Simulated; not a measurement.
# VK2F6, PBE +U: a self-consistent calculation at fixed positions

Program: an electronic-structure code (development build), plane waves with its own PAW datasets. The cell is a known structure type with other elements put in, at an estimated volume. It was generated, and needn't be a real material.

## Input

Lengths are in Å, energies in eV and positions fractional. Keys for the starting density, mixing and convergence are left out.

```yaml
crystal:
  lattice:
    - [0.0, 4.1079834, 4.1079834]
    - [4.1079834, 0.0, 4.1079834]
    - [4.1079834, 4.1079834, 0.0]
  symmetry: { detect: false, time_reversal: true }
  atoms:
    - { symbol: V, position: [0.0, 0.0, 0.0], spin: 1.0 }
    - { symbol: K, position: [0.25, 0.25, 0.25] }
    - { symbol: K, position: [0.75, 0.75, 0.75] }
    - { symbol: F, position: [0.773737303, 0.226262697, 0.226262697] }
    - { symbol: F, position: [0.226262697, 0.773737303, 0.773737303] }
    - { symbol: F, position: [0.226262697, 0.773737303, 0.226262697] }
    - { symbol: F, position: [0.773737303, 0.226262697, 0.773737303] }
    - { symbol: F, position: [0.226262697, 0.226262697, 0.773737303] }
    - { symbol: F, position: [0.773737303, 0.773737303, 0.226262697] }
kpoints:
  mp_grid: { grid: [4, 4, 4], shift: [0.0, 0.0, 0.0] }
magnetization:
  spin_polarized: true
scf:
  occupations: { method: fermi_dirac }
hamiltonian:
  pseudopotentials: { kind: paw }
  xc: pbe
  hubbard:
    projectors: all-electron-ortho-atomic
    sites: [{ species: V, l: d, u_eff: 2.82 }]
basis:
  ecutwfc: 420
```

## Result

- Free energy: -10845.6739 eV per cell, -1205.0749 eV per atom (its zero depends on the PAW datasets)
- Energy extrapolated to zero smearing: -10845.6738 eV per cell
- Valence electrons: 73
- k-points at the start of the run: 36
- Spin: collinear
- Total spin moment of the cell: about 1.0 μB

Electrons near each atom are the smooth valence density's integral over a sphere (radii in Å: V 1.40, K 1.40, F 0.96). The spheres may overlap, only waves up to 11 Å⁻¹ are summed, and the values aren't ionic charges. The spin moments are the program's own, from other spheres that don't overlap.

| Atom | Electrons | Spin moment, μB |
|---|---|---|
| V 1 | 13.74 | 0.78 |
| K 2 | 7.82 | 0.00 |
| K 3 | 7.82 | 0.00 |
| F 4 | 6.71 | 0.00 |
| F 5 | 6.71 | 0.00 |
| F 6 | 6.72 | 0.01 |
| F 7 | 6.72 | 0.01 |
| F 8 | 6.72 | 0.00 |
| F 9 | 6.72 | 0.00 |

Eigenvalues of the Hubbard occupation matrices (spin up; spin down):

- V 1 3d: 0.19 0.19 0.30 0.31 0.99; 0.13 0.16 0.17 0.28 0.28

Long-wave Fourier components of the smooth valence density, as the integral over the cell of the density times exp(-iG·r), in electrons:

| h k l | d, Å | Re | Im |
|---|---|---|---|
| 0 0 1 | 4.744 | 15.9 | 0.00 |
| 0 1 0 | 4.744 | 15.9 | 0.00 |
| 1 0 0 | 4.744 | 15.9 | 0.00 |
| 1 1 1 | 4.744 | 15.9 | 0.00 |
| 0 1 1 | 4.108 | 10.0 | 0.00 |
| 1 0 1 | 4.108 | 9.95 | 0.00 |
| 1 1 0 | 4.108 | 10.0 | 0.00 |
| 0 1 -1 | 2.905 | 7.88 | 0.00 |
| 1 0 -1 | 2.905 | 7.83 | 0.00 |
| 1 1 2 | 2.905 | 7.88 | 0.00 |
| 1 2 1 | 2.905 | 8.00 | 0.00 |
| 1 -1 0 | 2.905 | 7.87 | 0.00 |
| 2 1 1 | 2.905 | 7.87 | 0.00 |
| 0 1 2 | 2.477 | 5.62 | 0.00 |

This state isn't known to be the ground state.
